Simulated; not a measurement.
# Ni5Er, PBE +U: a self-consistent calculation at fixed positions

Program: an electronic-structure code (development build), plane waves with its own PAW datasets. The cell matches entry 1524133 of the Crystallography Open Database, at 1.031 times its volume per atom.

## Input

Lengths are in Å, energies in eV and positions fractional. Keys for the starting density, mixing and convergence are left out.

```yaml
crystal:
  lattice:
    - [4.9030546, 0.0, 0.0]
    - [-2.4515273, 4.24617256, 0.0]
    - [0.0, 0.0, 4.00406025]
  atoms:
    - { symbol: Ni, position: [0.3333, 0.6667, 0.0], spin: 2.0 }
    - { symbol: Ni, position: [0.6666, 0.3333, 0.0], spin: 2.0 }
    - { symbol: Er, position: [0.0, 0.0, 0.0], spin: 3.0 }
    - { symbol: Ni, position: [0.5, 0.0, 0.5], spin: 2.0 }
    - { symbol: Ni, position: [0.5, 0.5, 0.5], spin: 2.0 }
    - { symbol: Ni, position: [0.0, 0.5, 0.5], spin: 2.0 }
kpoints:
  mp_grid: { grid: [4, 4, 5], shift: [0.0, 0.0, 0.0] }
magnetization:
  spin_polarized: true
scf:
  occupations: { method: fermi_dirac }
hamiltonian:
  pseudopotentials: { kind: paw }
  xc: pbe
  hubbard:
    projectors: all-electron-ortho-atomic
    sites: [{ species: Er, l: f, u_eff: 7.01 }]
basis:
  ecutwfc: 420
```

## Result

- Free energy: -41287.1001 eV per cell, -6881.1833 eV per atom (its zero depends on the PAW datasets)
- Energy extrapolated to zero smearing: -41286.9763 eV per cell
- Valence electrons: 112
- k-points at the start of the run: 42 (the crystal's symmetry wasn't imposed)
- Spin: collinear
- Total spin moment of the cell: about 1.7 μB

Electrons near each atom are the smooth valence density's integral over a sphere (radii in Å: Ni 1.38, Er 1.40). The spheres may overlap, only waves up to 11 Å⁻¹ are summed, and the values aren't ionic charges. The spin moments are the program's own, from other spheres that don't overlap.

| Atom | Electrons | Spin moment, μB |
|---|---|---|
| Ni 1 | 17.89 | -0.28 |
| Ni 2 | 17.89 | -0.28 |
| Er 3 | 19.83 | 3.06 |
| Ni 4 | 17.87 | -0.35 |
| Ni 5 | 17.87 | -0.35 |
| Ni 6 | 17.87 | -0.35 |

Eigenvalues of the Hubbard occupation matrices (spin up; spin down):

- Er 3 4f: 1.00 1.00 1.00 1.00 1.00 1.00 1.00; 0.01 0.01 0.01 1.00 1.00 1.00 1.00

Long-wave Fourier components of the smooth valence density, as its integral over the cell times exp(-iG·r), in electrons:

| h k l | d, Å | Re | Im |
|---|---|---|---|
| 0 1 0 | 4.246 | -13.8 | 0.00 |
| 1 0 0 | 4.246 | -13.8 | 0.00 |
| 1 -1 0 | 4.246 | -13.8 | 0.00 |
| 0 0 1 | 4.004 | 1.65 | 0.00 |
| 0 1 1 | 2.913 | 14.1 | 0.00 |
| 0 1 -1 | 2.913 | 14.1 | 0.00 |
| 1 0 1 | 2.913 | 14.0 | 0.00 |
| 1 0 -1 | 2.913 | 14.0 | 0.00 |
| 1 -1 1 | 2.913 | 14.0 | 0.00 |
| 1 -1 -1 | 2.913 | 14.0 | 0.00 |
| 1 1 0 | 2.451 | 24.4 | 0.01 |
| 1 -2 0 | 2.451 | 24.4 | 0.01 |
| 2 -1 0 | 2.451 | 24.4 | 0.02 |
| 0 2 0 | 2.123 | 32.6 | 0.00 |

This state isn't known to be the ground state. An open f shell has many self-consistent states, and a run often ends in a higher one.
